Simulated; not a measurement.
# La2I4, r2SCAN: a self-consistent calculation at fixed positions

Program: an electronic-structure code (development build), plane waves with its own PAW datasets. The cell is a slab in vacuum. It was generated, and needn't be a real material.

## Input

Lengths are in Å, energies in eV and positions fractional. Keys for the starting density, mixing and convergence are left out.

```yaml
crystal:
  lattice:
    - [7.163547, 0.0, 0.0]
    - [0.162008, -4.940132, 0.0]
    - [0.0, 0.0, 16.296002]
  atoms:
    - { symbol: La, position: [0.950451, 0.999208, 0.327884] }
    - { symbol: La, position: [0.469267, 0.500966, 0.113298] }
    - { symbol: I, position: [0.25108, 0.023131, 0.041099] }
    - { symbol: I, position: [0.703518, 0.994318, 0.17626] }
    - { symbol: I, position: [0.697743, 0.481994, 0.401929] }
    - { symbol: I, position: [0.202173, 0.490802, 0.264973] }
kpoints:
  mp_grid: { grid: [3, 4, 1], shift: [0.5, 0.5, 0.0] }
magnetization:
  spin_polarized: false
scf:
  occupations: { method: fermi_dirac }
  lower_state_search: "off"
hamiltonian:
  pseudopotentials: { kind: paw }
  xc: r2scan
basis:
  ecutwfc: 500
```

## Result

- Free energy: -42648.5213 eV per cell, -7108.0869 eV per atom (its zero depends on the PAW datasets)
- Energy extrapolated to zero smearing: -42648.3371 eV per cell
- Valence electrons: 90
- k-points at the start of the run: 6
- Spin: not polarised

Electrons near each atom are the smooth valence density's integral over a sphere (radii in Å: La 1.40, I 1.40). The spheres may overlap, only waves up to 11 Å⁻¹ are summed, and the values aren't ionic charges.

| Atom | Electrons |
|---|---|
| La 1 | 8.19 |
| La 2 | 8.21 |
| I 3 | 15.15 |
| I 4 | 15.20 |
| I 5 | 15.12 |
| I 6 | 15.17 |

Long-wave Fourier components of the smooth valence density, as its integral over the cell times exp(-iG·r), in electrons:

| h k l | d, Å | Re | Im |
|---|---|---|---|
| 0 0 1 | 16.296 | 11.4 | -61.5 |
| 0 0 2 | 8.148 | -9.86 | -4.06 |
| 1 0 0 | 7.160 | -5.23 | 0.23 |
| 1 0 1 | 6.555 | -4.10 | -20.5 |
| 1 0 -1 | 6.555 | -12.6 | -21.7 |
| 0 0 3 | 5.432 | 7.49 | -13.0 |
| 1 0 2 | 5.378 | -18.1 | 8.72 |
| 1 0 -2 | 5.378 | 1.37 | -17.2 |
| 0 1 0 | 4.940 | -0.08 | -3.82 |
| 0 1 1 | 4.728 | 21.4 | 3.87 |
| 0 1 -1 | 4.728 | 24.8 | -4.53 |
| 1 0 3 | 4.327 | 24.2 | -5.95 |
| 1 0 -3 | 4.327 | 1.75 | -32.1 |
| 0 1 2 | 4.224 | 8.32 | -21.4 |

This state isn't known to be the ground state.
